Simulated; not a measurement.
# I3H3, a composed functional: a self-consistent calculation at fixed positions

Program: an electronic-structure code (development build), plane waves with its own PAW datasets. The cell is a slab in vacuum. It was generated, and needn't be a real material.

## Input

Lengths are in Å, energies in eV and positions fractional. Keys for the starting density, mixing and convergence are left out.

```yaml
crystal:
  lattice:
    - [4.067388, 0.0, 0.0]
    - [1.975256, 3.561525, 0.0]
    - [0.0, 0.0, 24.75695033]
  atoms:
    - { symbol: I, position: [0.081189, 0.110351, 0.34333793] }
    - { symbol: I, position: [0.468716, 0.48833, 0.46272792] }
    - { symbol: I, position: [0.860728, 0.878364, 0.59703201] }
    - { symbol: H, position: [0.799865, 0.67264, 0.40815701] }
    - { symbol: H, position: [0.187109, 0.080491, 0.52840608] }
    - { symbol: H, position: [0.604312, 0.353048, 0.65666207] }
kpoints:
  mp_grid: { grid: [5, 5, 1], shift: [0.0, 0.5, 0.0] }
magnetization:
  spin_polarized: false
scf:
  occupations: { method: fermi_dirac }
  lower_state_search: "off"
hamiltonian:
  pseudopotentials: { kind: paw }
  xc: { exchange: r2scan, correlation: pbesol }
efield:
  axis: 3
  dipole_correction: true
  amplitude: -0.045
basis:
  ecutwfc: 500
```

## Result

- Free energy: -22655.2852 eV per cell, -3775.8809 eV per atom (its zero depends on the PAW datasets)
- Energy extrapolated to zero smearing: -22655.2342 eV per cell
- Valence electrons: 54
- k-points at the start of the run: 13
- Spin: not polarised

Electrons near each atom are the smooth valence density's integral over a sphere (radii in Å: I 1.40, H 0.66). The spheres may overlap, only waves up to 11 Å⁻¹ are summed, and the values aren't ionic charges.

| Atom | Electrons |
|---|---|
| I 1 | 14.94 |
| I 2 | 14.93 |
| I 3 | 14.90 |
| H 4 | 0.40 |
| H 5 | 0.41 |
| H 6 | 0.43 |

Long-wave Fourier components of the smooth valence density, as the integral over the cell of the density times exp(-iG·r), in electrons:

| h k l | d, Å | Re | Im |
|---|---|---|---|
| 0 0 1 | 24.757 | -41.9 | -7.86 |
| 0 0 2 | 12.379 | 14.8 | 6.78 |
| 0 0 3 | 8.252 | 7.72 | 1.85 |
| 0 0 4 | 6.189 | -13.4 | -7.53 |
| 0 0 5 | 4.951 | 5.54 | 1.69 |
| 0 0 6 | 4.126 | 3.25 | 13.4 |
| 0 1 0 | 3.562 | 5.63 | -0.55 |
| 1 0 0 | 3.557 | 6.05 | 1.33 |
| 0 0 7 | 3.537 | -4.19 | -26.8 |
| 0 1 1 | 3.525 | -10.7 | -1.45 |
| 0 1 -1 | 3.525 | 9.32 | -1.48 |
| 1 0 1 | 3.521 | -10.8 | -4.05 |
| 1 0 -1 | 3.521 | 9.30 | -0.02 |
| 1 1 0 | 3.507 | 14.2 | 3.07 |

This state isn't known to be the ground state.
